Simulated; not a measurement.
# Cr4Cd2As4, r2SCAN: a self-consistent calculation at fixed positions

Program: an electronic-structure code (development build), plane waves with its own PAW datasets. The cell is disordered. It was generated, and needn't be a real material.

## Input

Lengths are in Å, energies in eV and positions fractional. Keys for the starting density, mixing and convergence are left out.

```yaml
crystal:
  lattice:
    - [5.467234, -0.731629, 0.38433]
    - [-0.406181, 6.947954, -1.148943]
    - [0.384004, 1.090493, 5.137291]
  atoms:
    - { symbol: Cr, position: [0.635388, 0.323708, 0.633019] }
    - { symbol: Cr, position: [0.792711, 0.705734, 0.608958] }
    - { symbol: Cr, position: [0.330418, 0.960052, 0.706045] }
    - { symbol: Cr, position: [0.180958, 0.404097, 0.520633] }
    - { symbol: Cd, position: [0.153632, 0.896191, 0.225554] }
    - { symbol: Cd, position: [0.869614, 0.053962, 0.830877] }
    - { symbol: As, position: [0.325134, 0.269192, 0.068264] }
    - { symbol: As, position: [0.865321, 0.334886, 0.160085] }
    - { symbol: As, position: [0.646778, 0.961368, 0.30117] }
    - { symbol: As, position: [0.305564, 0.616131, 0.949405] }
kpoints:
  mp_grid: { grid: [4, 3, 4], shift: [0.0, 0.0, 0.5] }
magnetization:
  spin_polarized: false
scf:
  occupations: { method: fermi_dirac }
  lower_state_search: "off"
hamiltonian:
  pseudopotentials: { kind: paw }
  xc: r2scan
basis:
  ecutwfc: 500
```

## Result

- Free energy: -49513.8069 eV per cell, -4951.3807 eV per atom (its zero depends on the PAW datasets)
- Energy extrapolated to zero smearing: -49513.5441 eV per cell
- Valence electrons: 156
- k-points at the start of the run: 24
- Spin: not polarised

Electrons near each atom are the smooth valence density's integral over a sphere (radii in Å: Cr 1.40, Cd 1.40, As 1.40). The spheres may overlap, only waves up to 11 Å⁻¹ are summed, and the values aren't ionic charges.

| Atom | Electrons |
|---|---|
| Cr 1 | 13.09 |
| Cr 2 | 12.91 |
| Cr 3 | 13.07 |
| Cr 4 | 12.88 |
| Cd 5 | 18.90 |
| Cd 6 | 18.94 |
| As 7 | 14.06 |
| As 8 | 14.00 |
| As 9 | 14.07 |
| As 10 | 13.98 |

Long-wave Fourier components of the smooth valence density, as its integral over the cell times exp(-iG·r), in electrons:

| h k l | d, Å | Re | Im |
|---|---|---|---|
| 0 1 0 | 6.899 | 19.0 | -11.1 |
| 1 0 0 | 5.378 | 6.61 | -6.05 |
| 0 0 1 | 5.221 | 5.13 | 3.31 |
| 1 -1 0 | 4.738 | -4.65 | 5.85 |
| 0 1 1 | 4.300 | 4.21 | -10.7 |
| 0 1 -1 | 4.039 | 4.67 | -2.88 |
| 1 0 1 | 4.001 | -5.88 | -22.2 |
| 1 1 0 | 3.874 | 11.4 | 8.20 |
| 1 -1 1 | 3.626 | -3.73 | 21.0 |
| 1 0 -1 | 3.535 | 12.7 | -8.99 |
| 0 2 0 | 3.450 | 8.15 | 28.6 |
| 1 -1 -1 | 3.402 | 3.39 | 1.45 |
| 1 1 1 | 3.316 | 19.3 | 7.92 |
| 1 -2 0 | 3.218 | -6.86 | -8.78 |

This state isn't known to be the ground state.
